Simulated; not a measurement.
# Mn4Sm2, BLYP +U with spin-orbit coupling: a self-consistent calculation at fixed positions

Program: an electronic-structure code (development build), plane waves with its own PAW datasets. The cell is a known structure type with other elements put in, at an estimated volume. It was generated, and needn't be a real material.

## Input

Lengths are in Å, energies in eV and positions fractional. Keys for the starting density, mixing and convergence are left out.

```yaml
crystal:
  lattice:
    - [0.0, 3.779828, 3.779828]
    - [3.779828, 0.0, 3.779828]
    - [3.779828, 3.779828, 0.0]
  atoms:
    - { symbol: Mn, position: [0.625, 0.625, 0.625], spin: 4.5, spin_axis: [0.70711, 0.70711, 0.0] }
    - { symbol: Mn, position: [0.125, 0.625, 0.625], spin: 4.5, spin_axis: [0.70711, 0.70711, 0.0] }
    - { symbol: Mn, position: [0.625, 0.625, 0.125], spin: 4.5, spin_axis: [0.70711, 0.70711, 0.0] }
    - { symbol: Mn, position: [0.625, 0.125, 0.625], spin: 4.5, spin_axis: [0.70711, 0.70711, 0.0] }
    - { symbol: Sm, position: [0.0, 0.0, 0.0], spin: 5, spin_axis: [0.70711, 0.70711, 0.0] }
    - { symbol: Sm, position: [0.25, 0.25, 0.25], spin: 5, spin_axis: [0.70711, 0.70711, 0.0] }
kpoints:
  mp_grid: { grid: [4, 4, 4], shift: [0.0, 0.0, 0.0] }
magnetization:
  noncollinear: true
  spin_orbit: true
scf:
  occupations: { method: cold, width: 0.2158 }
hamiltonian:
  pseudopotentials: { kind: paw_fr }
  xc: blyp
  hubbard:
    projectors: all-electron-ortho-atomic
    sites:
      - { species: Mn, l: d, u_eff: 1.57 }
      - { species: Sm, l: f, u_eff: 3.28 }
basis:
  ecutwfc: 420
```

## Result

- Free energy: -32165.7643 eV per cell, -5360.9607 eV per atom (its zero depends on the PAW datasets)
- Energy extrapolated to zero smearing: -32165.7720 eV per cell
- Valence electrons: 92
- k-points at the start of the run: 64 (the crystal's symmetry wasn't imposed)
- Spin: spinor wavefunctions
- Total spin moment of the cell: about (8.0, 8.0, 0.0) μB

Electrons near each atom are the smooth valence density's integral over a sphere (radii in Å: Mn 1.40, Sm 1.40). The spheres may overlap, only waves up to 11 Å⁻¹ are summed, and the values aren't ionic charges. The spin moments are the program's own, under a smooth weight round each atom that overlaps its neighbours', so an atom can show some of a neighbour's spin and they needn't add up to the total.

| Atom | Electrons | Spin moment (x, y, z), μB |
|---|---|---|
| Mn 1 | 14.45 | 2.22, 2.22, -0.22 |
| Mn 2 | 14.44 | -2.28, -2.28, 0.00 |
| Mn 3 | 14.45 | 2.22, 2.22, 0.22 |
| Mn 4 | 14.44 | -2.28, -2.28, 0.00 |
| Sm 5 | 13.99 | 3.91, 3.48, 0.00 |
| Sm 6 | 13.99 | 3.47, 3.91, 0.00 |

Eigenvalues of the Hubbard occupation matrices (spin and orbital together):

- Mn 1 3d: 0.07 0.10 0.16 0.37 0.39 0.90 0.92 0.93 0.94 0.94
- Mn 2 3d: 0.09 0.11 0.19 0.32 0.32 0.91 0.92 0.93 0.95 0.95
- Mn 3 3d: 0.07 0.10 0.16 0.37 0.39 0.90 0.92 0.93 0.94 0.94
- Mn 4 3d: 0.09 0.11 0.19 0.32 0.32 0.91 0.92 0.93 0.95 0.95
- Sm 5 4f: 0.00 0.00 0.00 0.00 0.00 0.00 0.00 0.01 0.64 0.98 0.98 0.99 0.99 0.99
- Sm 6 4f: 0.00 0.00 0.00 0.00 0.00 0.00 0.00 0.01 0.64 0.98 0.98 0.99 0.99 0.99

Long-wave Fourier components of the smooth valence density, as the integral over the cell of the density times exp(-iG·r), in electrons:

| h k l | d, Å | Re | Im |
|---|---|---|---|
| 0 0 1 | 4.365 | -5.97 | 5.97 |
| 0 1 0 | 4.365 | -5.97 | 5.97 |
| 1 0 0 | 4.365 | -5.97 | 5.97 |
| 1 1 1 | 4.365 | -5.97 | -5.97 |
| 1 1 0 | 3.780 | 0.00 | -0.03 |
| 0 1 -1 | 2.673 | 15.5 | 0.00 |
| 1 0 -1 | 2.673 | 15.5 | 0.00 |
| 1 1 2 | 2.673 | 15.5 | 0.00 |
| 1 -1 0 | 2.673 | 15.6 | 0.00 |
| 1 2 1 | 2.673 | 15.5 | 0.00 |
| 2 1 1 | 2.673 | 15.5 | 0.00 |
| 0 1 2 | 2.279 | 18.3 | 18.3 |
| 0 2 1 | 2.279 | 18.3 | 18.3 |
| 1 0 2 | 2.279 | 18.3 | 18.3 |

This state isn't known to be the ground state. An open f shell has many self-consistent states, and a run often ends in a higher one.
